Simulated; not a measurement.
# SmNi2B2, PBE: a self-consistent calculation at fixed positions

Program: an electronic-structure code (development build), plane waves with its own PAW datasets. The cell is a known structure type with other elements put in, then strained and with its atoms displaced. It was generated, and needn't be a real material.

## Input

Lengths are in Å, energies in eV and positions fractional. Keys for the starting density, mixing and convergence are left out.

```yaml
crystal:
  lattice:
    - [-0.0033, 3.683169, -0.001812]
    - [3.685803, -0.0033, -0.004026]
    - [1.846074, 1.842106, -4.422299]
  atoms:
    - { symbol: Sm, position: [0.018778, 0.008691, 0.991247] }
    - { symbol: Ni, position: [0.745062, 0.229439, 0.492382] }
    - { symbol: Ni, position: [0.267941, 0.737992, 0.511933] }
    - { symbol: B, position: [0.367765, 0.381711, 0.25768] }
    - { symbol: B, position: [0.626579, 0.63495, 0.738076] }
kpoints:
  mp_grid: { grid: [5, 5, 4], shift: [0.5, 0.5, 0.0] }
magnetization:
  spin_polarized: false
scf:
  occupations: { method: fermi_dirac }
  lower_state_search: "off"
hamiltonian:
  pseudopotentials: { kind: paw }
  xc: pbe
basis:
  ecutwfc: 420
```

## Result

- Free energy: -20233.0415 eV per cell, -4046.6083 eV per atom (its zero depends on the PAW datasets)
- Energy extrapolated to zero smearing: -20232.6642 eV per cell
- Valence electrons: 58
- k-points at the start of the run: 51
- Spin: not polarised

Electrons near each atom are the smooth valence density's integral over a sphere (radii in Å: Sm 1.40, Ni 1.38, B 1.15). The spheres may overlap, only waves up to 11 Å⁻¹ are summed, and the values aren't ionic charges.

| Atom | Electrons |
|---|---|
| Sm 1 | 13.84 |
| Ni 2 | 18.18 |
| Ni 3 | 18.19 |
| B 4 | 2.75 |
| B 5 | 2.80 |

Long-wave Fourier components of the smooth valence density, as its integral over the cell times exp(-iG·r), in electrons:

| h k l | d, Å | Re | Im |
|---|---|---|---|
| 0 0 1 | 4.419 | -19.9 | 1.07 |
| 0 1 1 | 3.405 | 4.98 | -0.13 |
| 1 0 1 | 3.401 | 11.3 | -0.91 |
| 0 1 0 | 3.399 | 8.17 | -0.32 |
| 1 0 0 | 3.399 | 5.32 | -1.11 |
| 1 -1 0 | 2.608 | -15.5 | 3.31 |
| 1 1 1 | 2.603 | -15.4 | -2.11 |
| 0 1 2 | 2.304 | 11.0 | 0.57 |
| 1 0 2 | 2.302 | 2.98 | 0.32 |
| 1 0 -1 | 2.300 | 7.61 | -1.07 |
| 0 1 -1 | 2.299 | 8.19 | -0.68 |
| 1 -1 -1 | 2.247 | 28.6 | -3.70 |
| 1 1 2 | 2.245 | 28.2 | 0.40 |
| 1 -1 1 | 2.245 | 28.4 | -3.62 |

This state isn't known to be the ground state.
